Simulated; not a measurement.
# O2Sb4Ba4Mn4, PBE +U: a self-consistent calculation at fixed positions

Program: an electronic-structure code (development build), plane waves with its own PAW datasets. The cell is strained, with displaced atoms. It was generated, and needn't be a real material.

## Input

Lengths are in Å, energies in eV and positions fractional. Keys for the starting density, mixing and convergence are left out.

```yaml
crystal:
  lattice:
    - [4.666303, -0.099171, -0.053567]
    - [-2.419036, 4.067017, 0.036569]
    - [-0.227915, 0.048078, 19.987694]
  atoms:
    - { symbol: O, position: [0.378785, 0.682014, 0.752329] }
    - { symbol: O, position: [0.713212, 0.39358, 0.247895] }
    - { symbol: Sb, position: [0.379801, 0.686008, 0.381557] }
    - { symbol: Sb, position: [0.637086, 0.271859, 0.886035] }
    - { symbol: Sb, position: [0.308277, 0.711334, 0.111554] }
    - { symbol: Sb, position: [0.70923, 0.376326, 0.617432] }
    - { symbol: Ba, position: [0.000854, 0.99242, 0.240506] }
    - { symbol: Ba, position: [0.943303, 0.98616, 0.759686] }
    - { symbol: Ba, position: [0.01589, 0.018352, 0.002032] }
    - { symbol: Ba, position: [0.982708, 0.001588, 0.507666] }
    - { symbol: Mn, position: [0.361323, 0.68772, 0.642773], spin: 4.5 }
    - { symbol: Mn, position: [0.664588, 0.334347, 0.158328], spin: 4.5 }
    - { symbol: Mn, position: [0.372964, 0.687518, 0.847042], spin: -4.5 }
    - { symbol: Mn, position: [0.669361, 0.328789, 0.340872], spin: -4.5 }
kpoints:
  mp_grid: { grid: [5, 5, 1], shift: [0.5, 0.5, 0.0] }
magnetization:
  spin_polarized: true
scf:
  occupations: { method: fermi_dirac }
hamiltonian:
  pseudopotentials: { kind: paw }
  xc: pbe
  hubbard: { projectors: atomic, sites: [{ species: Mn, l: d, u_eff: 1.42 }] }
basis:
  ecutwfc: 420
```

## Result

- Free energy: -66471.0746 eV per cell, -4747.9339 eV per atom (its zero depends on the PAW datasets)
- Energy extrapolated to zero smearing: -66471.0457 eV per cell
- Valence electrons: 172
- k-points at the start of the run: 13
- Spin: collinear
- Total spin moment of the cell: about 0.0 μB

Electrons near each atom are the smooth valence density's integral over a sphere (radii in Å: O 0.95, Sb 1.40, Ba 1.40, Mn 1.40). The spheres may overlap, only waves up to 11 Å⁻¹ are summed, and the values aren't ionic charges. The spin moments are the program's own, from other spheres that don't overlap.

| Atom | Electrons | Spin moment, μB |
|---|---|---|
| O 1 | 5.71 | -0.05 |
| O 2 | 5.80 | 0.02 |
| Sb 3 | 13.22 | 0.03 |
| Sb 4 | 13.30 | 0.00 |
| Sb 5 | 13.28 | 0.00 |
| Sb 6 | 13.30 | -0.01 |
| Ba 7 | 7.47 | 0.01 |
| Ba 8 | 7.53 | -0.01 |
| Ba 9 | 7.37 | 0.00 |
| Ba 10 | 7.37 | 0.00 |
| Mn 11 | 14.05 | 3.86 |
| Mn 12 | 14.57 | 3.30 |
| Mn 13 | 14.42 | -3.46 |
| Mn 14 | 14.33 | -3.47 |

Long-wave Fourier components of the smooth valence density, as its integral over the cell times exp(-iG·r), in electrons:

| h k l | d, Å | Re | Im |
|---|---|---|---|
| 0 0 1 | 19.984 | 1.29 | -0.72 |
| 0 0 2 | 9.992 | -24.8 | -1.51 |
| 0 0 3 | 6.661 | -1.93 | 5.96 |
| 0 0 4 | 4.996 | -49.4 | -5.56 |
| 1 -1 0 | 4.108 | -31.2 | 1.95 |
| 1 -1 -1 | 4.042 | 18.9 | -5.51 |
| 0 1 0 | 4.015 | -22.4 | 5.01 |
| 1 -1 1 | 4.007 | -26.7 | -0.47 |
| 0 0 5 | 3.997 | 5.87 | 0.03 |
| 1 0 0 | 3.959 | -34.1 | 7.43 |
| 0 1 1 | 3.939 | -10.7 | 0.23 |
| 0 1 -1 | 3.933 | 23.3 | -5.72 |
| 1 0 -1 | 3.897 | -13.9 | 0.12 |
| 1 0 1 | 3.871 | 13.7 | -8.12 |

This state isn't known to be the ground state.
